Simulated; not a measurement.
# Be8B2, r2SCAN0: a self-consistent calculation at fixed positions

Program: an electronic-structure code (development build), plane waves with its own PAW datasets. The cell is strained, with displaced atoms. It was generated, and needn't be a real material.

## Input

Lengths are in Å, energies in eV and positions fractional. Keys for the starting density, mixing and convergence are left out.

```yaml
crystal:
  lattice:
    - [3.455874, -0.00665, 0.002451]
    - [-0.00665, 3.416139, -0.009251]
    - [0.005129, -0.01936, 7.203486]
  atoms:
    - { symbol: Be, position: [0.008844, 0.994266, 0.009344] }
    - { symbol: Be, position: [0.493991, 0.508549, 0.98743] }
    - { symbol: Be, position: [0.020314, 0.499759, 0.50081] }
    - { symbol: Be, position: [0.503604, 0.958056, 0.525217] }
    - { symbol: B, position: [0.022416, 0.527349, 0.167004] }
    - { symbol: B, position: [0.480122, 0.955963, 0.835388] }
    - { symbol: Be, position: [0.017764, 0.011191, 0.306872] }
    - { symbol: Be, position: [0.518667, 0.478659, 0.300686] }
    - { symbol: Be, position: [0.528954, 0.510294, 0.714606] }
    - { symbol: Be, position: [0.972501, 0.99558, 0.692036] }
kpoints:
  mp_grid: { grid: [3, 3, 2], shift: [0, 0, 0] }
magnetization:
  spin_polarized: false
scf:
  occupations: { method: fermi_dirac, width: 0.0565 }
hamiltonian:
  pseudopotentials: { kind: paw }
  xc: r2scan0
basis:
  ecutwfc: 500
```

## Result

The hybrid ran on the mesh above. Its free energy and density were then corrected to a 5×5×3 mesh, by adding the change that an r2SCAN run showed between the two meshes.

- Free energy: -1058.8862 eV per cell, -105.8886 eV per atom (its zero depends on the PAW datasets)
- Valence electrons: 22
- k-points at the start of the run: 10
- Spin: not polarised

Electrons near each atom are the smooth valence density's integral over a sphere (radii in Å: Be 1.31, B 1.15). The spheres may overlap, only waves up to 11 Å⁻¹ are summed, and the values aren't ionic charges.

| Atom | Electrons |
|---|---|
| Be 1 | 2.23 |
| Be 2 | 2.35 |
| Be 3 | 2.25 |
| Be 4 | 2.32 |
| B 5 | 3.04 |
| B 6 | 3.13 |
| Be 7 | 2.37 |
| Be 8 | 2.28 |
| Be 9 | 2.61 |
| Be 10 | 2.42 |

Long-wave Fourier components of the smooth valence density, as its integral over the cell times exp(-iG·r), in electrons:

| h k l | d, Å | Re | Im |
|---|---|---|---|
| 0 0 1 | 7.203 | 0.66 | 0.33 |
| 0 0 2 | 3.602 | -1.22 | -0.12 |
| 1 0 0 | 3.456 | -0.04 | -0.35 |
| 0 1 0 | 3.416 | -0.06 | 1.05 |
| 1 0 1 | 3.118 | -0.42 | -3.17 |
| 1 0 -1 | 3.114 | 0.10 | 2.57 |
| 0 1 -1 | 3.093 | 0.28 | -2.22 |
| 0 1 1 | 3.080 | -0.50 | 2.75 |
| 1 0 2 | 2.495 | 0.14 | -1.94 |
| 1 0 -2 | 2.492 | -0.03 | 1.83 |
| 0 1 -2 | 2.485 | 0.08 | -1.59 |
| 0 1 2 | 2.472 | 0.07 | 1.35 |
| 1 -1 0 | 2.434 | -0.75 | 0.22 |
| 1 1 0 | 2.425 | -0.65 | -0.23 |

This state isn't known to be the ground state.
